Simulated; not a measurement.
# SFDy, PBE: a self-consistent calculation at fixed positions

Program: an electronic-structure code (development build), plane waves with its own PAW datasets. The cell is a crystal's, with a point defect. It was generated, and needn't be a real material.

## Input

Lengths are in Å, energies in eV and positions fractional. Keys for the starting density, mixing and convergence are left out.

```yaml
crystal:
  lattice:
    - [3.584492, -0.007529, 0.011702]
    - [-1.798767, 3.081546, -0.007841]
    - [0.018404, -0.003614, 5.569588]
  atoms:
    - { symbol: S, position: [0.676873, 0.357644, 0.435207] }
    - { symbol: F, position: [0.274403, 0.675415, 0.735344] }
    - { symbol: Dy, position: [0.965389, 0.013533, 0.024192] }
kpoints:
  mp_grid: { grid: [6, 6, 3], shift: [0.5, 0.5, 0.5] }
magnetization:
  spin_polarized: false
scf:
  occupations: { method: fermi_dirac }
  lower_state_search: "off"
hamiltonian:
  pseudopotentials: { kind: paw }
  xc: pbe
basis:
  ecutwfc: 420
```

## Result

- Free energy: -12314.1367 eV per cell, -4104.7122 eV per atom (its zero depends on the PAW datasets)
- Energy extrapolated to zero smearing: -12313.7376 eV per cell
- Valence electrons: 33
- k-points at the start of the run: 54
- Spin: not polarised

Electrons near each atom are the smooth valence density's integral over a sphere (radii in Å: S 1.32, F 0.96, Dy 1.40). The spheres may overlap, only waves up to 11 Å⁻¹ are summed, and the values aren't ionic charges.

| Atom | Electrons |
|---|---|
| S 1 | 5.01 |
| F 2 | 6.64 |
| Dy 3 | 17.78 |

Long-wave Fourier components of the smooth valence density, as its integral over the cell times exp(-iG·r), in electrons:

| h k l | d, Å | Re | Im |
|---|---|---|---|
| 0 0 1 | 5.569 | 11.6 | 1.97 |
| 1 -1 0 | 3.103 | 6.71 | 4.63 |
| 1 0 0 | 3.092 | 10.6 | -0.24 |
| 0 1 0 | 3.078 | 8.67 | 1.74 |
| 0 0 2 | 2.785 | 7.67 | -2.90 |
| 1 -1 1 | 2.718 | 9.02 | -0.59 |
| 1 0 1 | 2.709 | 18.6 | -0.90 |
| 1 -1 -1 | 2.704 | 15.5 | 10.4 |
| 1 0 -1 | 2.697 | 6.01 | 3.41 |
| 0 1 -1 | 2.695 | 18.4 | 3.62 |
| 0 1 1 | 2.692 | 7.51 | -3.47 |
| 1 -1 2 | 2.079 | 13.2 | -2.61 |
| 1 0 2 | 2.074 | 8.26 | 3.65 |
| 0 1 -2 | 2.066 | 9.35 | -2.03 |

This state isn't known to be the ground state.
